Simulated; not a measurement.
# KF3CoGaFe3, a composed functional: a self-consistent calculation at fixed positions

Program: an electronic-structure code (development build), plane waves with its own PAW datasets. The cell is a stack of two films. It was generated, and needn't be a real material.

## Input

Lengths are in Å, energies in eV and positions fractional. Keys for the starting density, mixing and convergence are left out.

```yaml
crystal:
  lattice:
    - [3.927558, 0.033375, -0.03217]
    - [0.033375, 3.978426, 0.086048]
    - [-0.072427, 0.193727, 8.673402]
  atoms:
    - { symbol: K, position: [0.865795, 0.754762, 0.149363] }
    - { symbol: F, position: [0.956041, 0.346993, 0.371933] }
    - { symbol: F, position: [0.345814, 0.847834, 0.394111] }
    - { symbol: F, position: [0.338365, 0.300614, 0.116369] }
    - { symbol: Co, position: [0.332699, 0.311617, 0.368153] }
    - { symbol: Ga, position: [0.209641, 0.233033, 0.874189] }
    - { symbol: Fe, position: [0.730414, 0.146903, 0.687423] }
    - { symbol: Fe, position: [0.689827, 0.65652, 0.864878] }
    - { symbol: Fe, position: [0.140868, 0.642232, 0.703306] }
kpoints:
  mp_grid: { grid: [5, 5, 2], shift: [0.0, 0.0, 0.5] }
magnetization:
  spin_polarized: false
scf:
  occupations: { method: fermi_dirac, width: 0.0452 }
  lower_state_search: "off"
hamiltonian:
  pseudopotentials: { kind: paw }
  xc: { exchange: { slater: 0.12, rpw86: 0.88 }, correlation: lyp }
basis:
  ecutwfc: 420
```

## Result

- Free energy: -26391.7904 eV per cell, -2932.4212 eV per atom (its zero depends on the PAW datasets)
- Energy extrapolated to zero smearing: -26391.7209 eV per cell
- Valence electrons: 108
- k-points at the start of the run: 25
- Spin: not polarised

Electrons near each atom are the smooth valence density's integral over a sphere (radii in Å: K 1.40, F 0.96, Co 1.39, Ga 1.40, Fe 1.40). The spheres may overlap, only waves up to 11 Å⁻¹ are summed, and the values aren't ionic charges.

| Atom | Electrons |
|---|---|
| K 1 | 7.94 |
| F 2 | 7.02 |
| F 3 | 6.69 |
| F 4 | 6.68 |
| Co 5 | 18.40 |
| Ga 6 | 12.33 |
| Fe 7 | 15.47 |
| Fe 8 | 15.73 |
| Fe 9 | 15.71 |

Long-wave Fourier components of the smooth valence density, as its integral over the cell times exp(-iG·r), in electrons:

| h k l | d, Å | Re | Im |
|---|---|---|---|
| 0 0 1 | 8.666 | -2.68 | 16.8 |
| 0 0 2 | 4.333 | -24.0 | 21.4 |
| 0 1 0 | 3.975 | -13.5 | -12.2 |
| 1 0 0 | 3.927 | 0.78 | -11.1 |
| 0 1 1 | 3.675 | -12.4 | 8.44 |
| 1 0 -1 | 3.600 | 14.8 | 2.10 |
| 0 1 -1 | 3.554 | 7.06 | 8.03 |
| 1 0 1 | 3.554 | -14.2 | 14.8 |
| 0 1 2 | 2.996 | 12.2 | -11.4 |
| 1 0 -2 | 2.935 | -20.0 | 5.30 |
| 0 0 3 | 2.889 | 11.1 | -21.1 |
| 1 0 2 | 2.885 | 7.52 | -12.6 |
| 0 1 -2 | 2.867 | -6.05 | 7.33 |
| 1 1 0 | 2.818 | -18.7 | 13.3 |

This state isn't known to be the ground state.
